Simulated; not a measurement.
# Bi2PrBrO4, r2SCAN: a self-consistent calculation at fixed positions

Program: an electronic-structure code (development build), plane waves with its own PAW datasets. The cell is disordered. It was generated, and needn't be a real material.

## Input

Lengths are in Å, energies in eV and positions fractional. Keys for the starting density, mixing and convergence are left out.

```yaml
crystal:
  lattice:
    - [5.201468, 0.379923, 0.310103]
    - [0.924929, 5.713484, 0.036511]
    - [-0.632137, 0.550756, 5.273207]
  atoms:
    - { symbol: Bi, position: [0.65512, 0.019327, 0.856723] }
    - { symbol: Bi, position: [0.109613, 0.240602, 0.986767] }
    - { symbol: Pr, position: [0.328312, 0.669733, 0.28549] }
    - { symbol: Br, position: [0.874641, 0.273579, 0.461567] }
    - { symbol: O, position: [0.829058, 0.618582, 0.086207] }
    - { symbol: O, position: [0.098098, 0.915995, 0.689679] }
    - { symbol: O, position: [0.715295, 0.933994, 0.410689] }
    - { symbol: O, position: [0.837947, 0.593217, 0.703247] }
kpoints:
  mp_grid: { grid: [4, 3, 4], shift: [0.5, 0.5, 0.0] }
magnetization:
  spin_polarized: false
scf:
  occupations: { method: fermi_dirac }
  lower_state_search: standard
hamiltonian:
  pseudopotentials: { kind: paw }
  xc: r2scan
basis:
  ecutwfc: 500
```

## Result

- Free energy: -36826.7577 eV per cell, -4603.3447 eV per atom (its zero depends on the PAW datasets)
- Energy extrapolated to zero smearing: -36826.5339 eV per cell
- Valence electrons: 74
- k-points at the start of the run: 24
- Spin: not polarised

Electrons near each atom are the smooth valence density's integral over a sphere (radii in Å: Bi 1.40, Pr 1.40, Br 1.40, O 0.95). The spheres may overlap, only waves up to 11 Å⁻¹ are summed, and the values aren't ionic charges.

| Atom | Electrons |
|---|---|
| Bi 1 | 12.62 |
| Bi 2 | 12.79 |
| Pr 3 | 10.17 |
| Br 4 | 6.12 |
| O 5 | 5.48 |
| O 6 | 5.48 |
| O 7 | 5.43 |
| O 8 | 5.38 |

Long-wave Fourier components of the smooth valence density, as its integral over the cell times exp(-iG·r), in electrons:

| h k l | d, Å | Re | Im |
|---|---|---|---|
| 0 1 0 | 5.601 | 8.45 | 1.68 |
| 0 0 1 | 5.303 | 8.33 | 4.42 |
| 1 0 0 | 5.069 | 10.5 | 9.47 |
| 1 1 0 | 4.299 | -7.85 | -2.86 |
| 0 1 1 | 4.068 | 5.75 | 2.21 |
| 1 0 -1 | 3.809 | 10.5 | -7.89 |
| 0 1 -1 | 3.665 | -4.36 | -18.8 |
| 1 0 1 | 3.535 | -4.28 | 1.79 |
| 1 -1 0 | 3.380 | -1.90 | 11.3 |
| 1 1 1 | 3.367 | -15.4 | -9.45 |
| 1 1 -1 | 3.313 | -10.3 | 2.52 |
| 1 -1 -1 | 3.008 | -3.50 | 1.56 |
| 0 2 0 | 2.800 | 1.68 | -7.58 |
| 1 2 0 | 2.742 | -4.91 | 15.2 |

This state isn't known to be the ground state.
